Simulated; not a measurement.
# Co4Rh4As4, LDA with spin-orbit coupling: a self-consistent calculation at fixed positions

Program: an electronic-structure code (development build), plane waves with its own PAW datasets. The cell is strained, with displaced atoms. It was generated, and needn't be a real material.

## Input

Lengths are in Å, energies in eV and positions fractional. Keys for the starting density, mixing and convergence are left out.

```yaml
crystal:
  lattice:
    - [5.766987, -0.01534, -0.036278]
    - [-0.00971, 3.821566, 0.090996]
    - [-0.043089, 0.170744, 7.123585]
  atoms:
    - { symbol: Co, position: [0.857328, 0.219624, 0.054111] }
    - { symbol: Co, position: [0.637545, 0.739984, 0.549175] }
    - { symbol: Co, position: [0.365583, 0.217255, 0.455306] }
    - { symbol: Co, position: [0.173278, 0.719222, 0.950247] }
    - { symbol: Rh, position: [0.990663, 0.259688, 0.676185] }
    - { symbol: Rh, position: [0.500575, 0.670863, 0.164298] }
    - { symbol: Rh, position: [0.474425, 0.253946, 0.847952] }
    - { symbol: Rh, position: [0.029259, 0.775552, 0.314482] }
    - { symbol: As, position: [0.243072, 0.236589, 0.120829] }
    - { symbol: As, position: [0.255096, 0.717926, 0.616758] }
    - { symbol: As, position: [0.742438, 0.267059, 0.40833] }
    - { symbol: As, position: [0.782136, 0.739232, 0.858441] }
kpoints:
  mp_grid: { grid: [3, 5, 3], shift: [0.0, 0.0, 0.5] }
magnetization:
  noncollinear: true
  spin_orbit: true
scf:
  occupations: { method: cold, width: 0.0106 }
hamiltonian:
  pseudopotentials: { kind: paw_fr }
  xc: lda
basis:
  ecutwfc: 420
```

## Result

- Free energy: -64471.1012 eV per cell, -5372.5918 eV per atom (its zero depends on the PAW datasets)
- Energy extrapolated to zero smearing: -64471.1011 eV per cell
- Valence electrons: 196
- k-points at the start of the run: 23
- Spin: spinor wavefunctions, with every site's spin moment under 0.01 μB

Electrons near each atom are the smooth valence density's integral over a sphere (radii in Å: Co 1.39, Rh 1.40, As 1.40). The spheres may overlap, only waves up to 11 Å⁻¹ are summed, and the values aren't ionic charges.

| Atom | Electrons |
|---|---|
| Co 1 | 16.99 |
| Co 2 | 17.35 |
| Co 3 | 17.25 |
| Co 4 | 17.33 |
| Rh 5 | 16.52 |
| Rh 6 | 16.47 |
| Rh 7 | 16.42 |
| Rh 8 | 16.35 |
| As 9 | 15.00 |
| As 10 | 14.73 |
| As 11 | 14.77 |
| As 12 | 14.51 |

Long-wave Fourier components of the smooth valence density, as its integral over the cell times exp(-iG·r), in electrons:

| h k l | d, Å | Re | Im |
|---|---|---|---|
| 0 0 1 | 7.117 | 0.45 | 1.90 |
| 1 0 0 | 5.767 | -1.44 | -5.88 |
| 1 0 -1 | 4.507 | 12.9 | -5.78 |
| 1 0 1 | 4.454 | 7.56 | -3.77 |
| 0 1 0 | 3.818 | -6.52 | -1.57 |
| 0 0 2 | 3.559 | 23.0 | -2.52 |
| 0 1 1 | 3.434 | -7.79 | -3.21 |
| 0 1 -1 | 3.300 | 2.75 | 1.75 |
| 1 -1 0 | 3.191 | 3.16 | -0.07 |
| 1 1 0 | 3.177 | 8.62 | 1.30 |
| 1 0 -2 | 3.045 | 3.23 | 1.79 |
| 1 0 2 | 3.012 | -20.5 | -0.88 |
| 1 -1 -1 | 2.963 | 1.29 | 8.21 |
| 1 1 1 | 2.937 | 9.06 | -3.34 |

This state isn't known to be the ground state.
